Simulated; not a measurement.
# Zn4Cu2Y2, r2SCAN: a self-consistent calculation at fixed positions

Program: an electronic-structure code (development build), plane waves with its own PAW datasets. The cell is a known structure type with other elements put in, at an estimated volume. It was generated, and needn't be a real material.

## Input

Lengths are in Å, energies in eV and positions fractional. Keys for the starting density, mixing and convergence are left out.

```yaml
crystal:
  lattice:
    - [2.554795, 2.582375, 0.0]
    - [2.554795, -2.582375, 0.0]
    - [0.0, 0.0, -9.363157]
  atoms:
    - { symbol: Zn, position: [0.25, 0.25, 0.0] }
    - { symbol: Zn, position: [0.75, 0.75, 0.0] }
    - { symbol: Cu, position: [0.25, 0.25, 0.5] }
    - { symbol: Cu, position: [0.75, 0.75, 0.5] }
    - { symbol: "Y", position: [0.25, 0.75, 0.76584] }
    - { symbol: "Y", position: [0.75, 0.25, 0.23416] }
    - { symbol: Zn, position: [0.25, 0.75, 0.3414] }
    - { symbol: Zn, position: [0.75, 0.25, 0.6586] }
kpoints:
  mp_grid: { grid: [5, 5, 2], shift: [0.0, 0.0, 0.0] }
magnetization:
  spin_polarized: false
scf:
  occupations: { method: fermi_dirac }
  lower_state_search: "off"
hamiltonian:
  pseudopotentials: { kind: paw }
  xc: r2scan
basis:
  ecutwfc: 500
```

## Result

- Free energy: -34283.7018 eV per cell, -4285.4627 eV per atom (its zero depends on the PAW datasets)
- Energy extrapolated to zero smearing: -34283.6475 eV per cell
- Valence electrons: 108
- k-points at the start of the run: 18
- Spin: not polarised

Electrons near each atom are the smooth valence density's integral over a sphere (radii in Å: Zn 1.40, Cu 1.40, Y 1.40). The spheres may overlap, only waves up to 11 Å⁻¹ are summed, and the values aren't ionic charges.

| Atom | Electrons |
|---|---|
| Zn 1 | 11.50 |
| Zn 2 | 11.50 |
| Cu 3 | 19.03 |
| Cu 4 | 19.03 |
| Y 5 | 9.09 |
| Y 6 | 9.09 |
| Zn 7 | 11.81 |
| Zn 8 | 11.81 |

Long-wave Fourier components of the smooth valence density, as its integral over the cell times exp(-iG·r), in electrons:

| h k l | d, Å | Re | Im |
|---|---|---|---|
| 0 0 1 | 9.363 | -24.4 | 0.00 |
| 0 0 2 | 4.682 | 30.4 | 0.00 |
| 0 1 1 | 3.386 | 3.30 | 0.00 |
| 0 1 -1 | 3.386 | -3.30 | 0.00 |
| 1 0 1 | 3.386 | -3.30 | 0.00 |
| 1 0 -1 | 3.386 | 3.30 | 0.00 |
| 0 0 3 | 3.121 | 1.60 | 0.00 |
| 0 1 2 | 2.870 | -16.9 | 0.00 |
| 0 1 -2 | 2.870 | 16.9 | 0.00 |
| 1 0 2 | 2.870 | 16.9 | 0.00 |
| 1 0 -2 | 2.870 | -16.9 | 0.00 |
| 1 -1 0 | 2.582 | 18.4 | 0.00 |
| 1 1 0 | 2.555 | -18.3 | 0.00 |
| 1 -1 1 | 2.489 | -4.20 | 0.00 |

This state isn't known to be the ground state.
